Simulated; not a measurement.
# Bi2IO10LuCo2Nd2, PBE: a self-consistent calculation at fixed positions

Program: an electronic-structure code (development build), plane waves with its own PAW datasets. The cell is a stack of two films. It was generated, and needn't be a real material.

## Input

Lengths are in Å, energies in eV and positions fractional. Keys for the starting density, mixing and convergence are left out.

```yaml
crystal:
  lattice:
    - [3.927644, -0.01881, 0.092689]
    - [0.01881, -3.831566, -0.042142]
    - [0.42684, 0.194067, 17.95823]
  atoms:
    - { symbol: Bi, position: [0.037278, 0.021855, 0.456493] }
    - { symbol: Bi, position: [0.032716, 0.038516, 0.189936] }
    - { symbol: I, position: [0.588113, 0.5087, 0.318465] }
    - { symbol: O, position: [0.575985, 0.017634, 0.508732] }
    - { symbol: O, position: [0.04608, 0.526708, 0.522] }
    - { symbol: O, position: [0.551074, 0.989017, 0.111543] }
    - { symbol: O, position: [0.067683, 0.54462, 0.115105] }
    - { symbol: Lu, position: [0.543548, 0.510943, 0.04166] }
    - { symbol: O, position: [0.250674, 0.078976, 0.715873] }
    - { symbol: O, position: [0.308368, 0.103067, 0.924674] }
    - { symbol: O, position: [0.76165, 0.572203, 0.716186] }
    - { symbol: O, position: [0.769858, 0.59717, 0.925722] }
    - { symbol: O, position: [0.308866, 0.583079, 0.609825] }
    - { symbol: O, position: [0.262586, 0.573722, 0.815378] }
    - { symbol: Co, position: [0.278006, 0.605595, 0.717794] }
    - { symbol: Co, position: [0.277719, 0.599076, 0.919923] }
    - { symbol: Nd, position: [0.773966, 0.110246, 0.610026] }
    - { symbol: Nd, position: [0.797332, 0.079015, 0.818456] }
kpoints:
  mp_grid: { grid: [5, 5, 1], shift: [0.0, 0.0, 0.0] }
magnetization:
  spin_polarized: false
scf:
  occupations: { method: fermi_dirac }
  lower_state_search: "off"
hamiltonian:
  pseudopotentials: { kind: paw }
  xc: pbe
basis:
  ecutwfc: 420
```

## Result

- Free energy: -77628.2360 eV per cell, -4312.6798 eV per atom (its zero depends on the PAW datasets)
- Energy extrapolated to zero smearing: -77627.5729 eV per cell
- Valence electrons: 194
- k-points at the start of the run: 13
- Spin: not polarised

Electrons near each atom are the smooth valence density's integral over a sphere (radii in Å: Bi 1.40, I 1.40, O 0.95, Lu 1.40, Co 1.39, Nd 1.40). The spheres may overlap, only waves up to 11 Å⁻¹ are summed, and the values aren't ionic charges.

| Atom | Electrons |
|---|---|
| Bi 1 | 12.94 |
| Bi 2 | 12.57 |
| I 3 | 15.10 |
| O 4 | 5.79 |
| O 5 | 5.58 |
| O 6 | 5.64 |
| O 7 | 5.63 |
| Lu 8 | 23.00 |
| O 9 | 5.68 |
| O 10 | 5.61 |
| O 11 | 5.65 |
| O 12 | 5.66 |
| O 13 | 5.54 |
| O 14 | 5.74 |
| Co 15 | 18.10 |
| Co 16 | 17.58 |
| Nd 17 | 11.63 |
| Nd 18 | 11.37 |

Long-wave Fourier components of the smooth valence density, as its integral over the cell times exp(-iG·r), in electrons:

| h k l | d, Å | Re | Im |
|---|---|---|---|
| 0 0 1 | 17.940 | 17.7 | 26.2 |
| 0 0 2 | 8.970 | 6.31 | -8.12 |
| 0 0 3 | 5.980 | 3.95 | -7.08 |
| 0 0 4 | 4.485 | 5.36 | 4.11 |
| 1 0 0 | 3.924 | -14.1 | -12.4 |
| 1 0 1 | 3.872 | -2.17 | -6.77 |
| 0 1 0 | 3.831 | -29.6 | 12.0 |
| 1 0 -1 | 3.796 | -40.3 | -8.85 |
| 0 1 -1 | 3.763 | -18.2 | 17.2 |
| 0 1 1 | 3.729 | -36.1 | 1.02 |
| 1 0 2 | 3.660 | -5.78 | 4.59 |
| 0 0 5 | 3.588 | -30.4 | 6.92 |
| 0 1 -2 | 3.551 | -0.94 | 3.80 |
| 1 0 -2 | 3.534 | -13.7 | 5.68 |

This state isn't known to be the ground state.
